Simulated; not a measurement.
# Ge2Ce2Ti2, PBEsol with spin-orbit coupling: a self-consistent calculation at fixed positions

Program: an electronic-structure code (development build), plane waves with its own PAW datasets. The cell is a known structure type with other elements put in, at an estimated volume. It was generated, and needn't be a real material.

## Input

Lengths are in Å, energies in eV and positions fractional. Keys for the starting density, mixing and convergence are left out.

```yaml
crystal:
  lattice:
    - [4.20341761, 0.0, 0.0]
    - [0.0, 4.20341761, 0.0]
    - [0.0, 0.0, 7.94600209]
  atoms:
    - { symbol: Ge, position: [0.25, 0.25, 0.2427] }
    - { symbol: Ge, position: [0.75, 0.75, 0.7573] }
    - { symbol: Ce, position: [0.25, 0.25, 0.6526], spin: 1, spin_axis: [0.0, 0.0, 1.0] }
    - { symbol: Ce, position: [0.75, 0.75, 0.3474], spin: 1, spin_axis: [0.0, 0.0, 1.0] }
    - { symbol: Ti, position: [0.75, 0.25, 0.0], spin: 1, spin_axis: [0.0, 0.0, 1.0] }
    - { symbol: Ti, position: [0.25, 0.75, 0.0], spin: 1, spin_axis: [0.0, 0.0, 1.0] }
kpoints:
  mp_grid: { grid: [4, 4, 3], shift: [0.5, 0.5, 0.0] }
magnetization:
  noncollinear: true
  spin_orbit: true
scf:
  occupations: { method: fermi_dirac }
hamiltonian:
  pseudopotentials: { kind: paw_fr }
  xc: pbesol
basis:
  ecutwfc: 420
```

## Result

- Free energy: -26439.5761 eV per cell, -4406.5960 eV per atom (its zero depends on the PAW datasets)
- Energy extrapolated to zero smearing: -26439.3194 eV per cell
- Valence electrons: 76
- k-points at the start of the run: 6
- Spin: spinor wavefunctions
- Total spin moment of the cell: about (0.0, 0.0, 1.5) μB

Electrons near each atom are the smooth valence density's integral over a sphere (radii in Å: Ge 1.40, Ce 1.40, Ti 1.40). The spheres may overlap, only waves up to 11 Å⁻¹ are summed, and the values aren't ionic charges. The spin moments are the program's own, under a smooth weight round each atom that overlaps its neighbours', so an atom can show some of a neighbour's spin and they needn't add up to the total.

| Atom | Electrons | Spin moment (x, y, z), μB |
|---|---|---|
| Ge 1 | 13.07 | 0.00, 0.00, 0.00 |
| Ge 2 | 13.07 | 0.00, 0.00, 0.00 |
| Ce 3 | 9.35 | 0.00, 0.00, 0.60 |
| Ce 4 | 9.35 | 0.00, 0.00, 0.60 |
| Ti 5 | 10.70 | 0.00, 0.00, -0.14 |
| Ti 6 | 10.70 | 0.00, 0.00, -0.14 |

Long-wave Fourier components of the smooth valence density, as its integral over the cell times exp(-iG·r), in electrons:

| h k l | d, Å | Re | Im |
|---|---|---|---|
| 0 0 1 | 7.946 | 11.5 | 0.00 |
| 0 0 2 | 3.973 | -9.31 | 0.00 |
| 0 1 1 | 3.716 | -11.5 | 0.00 |
| 0 1 -1 | 3.716 | 11.5 | 0.00 |
| 1 0 1 | 3.716 | -11.5 | 0.00 |
| 1 0 -1 | 3.716 | 11.5 | 0.00 |
| 1 1 0 | 2.972 | -13.9 | 0.00 |
| 1 -1 0 | 2.972 | 13.9 | 0.00 |
| 0 1 2 | 2.887 | -9.59 | 0.00 |
| 0 1 -2 | 2.887 | 9.59 | 0.00 |
| 1 0 2 | 2.887 | -9.59 | 0.00 |
| 1 0 -2 | 2.887 | 9.59 | 0.00 |
| 1 1 1 | 2.784 | 17.2 | 0.00 |
| 1 1 -1 | 2.784 | 17.2 | 0.00 |

This state isn't known to be the ground state. An open f shell has many self-consistent states, and a run often ends in a higher one.
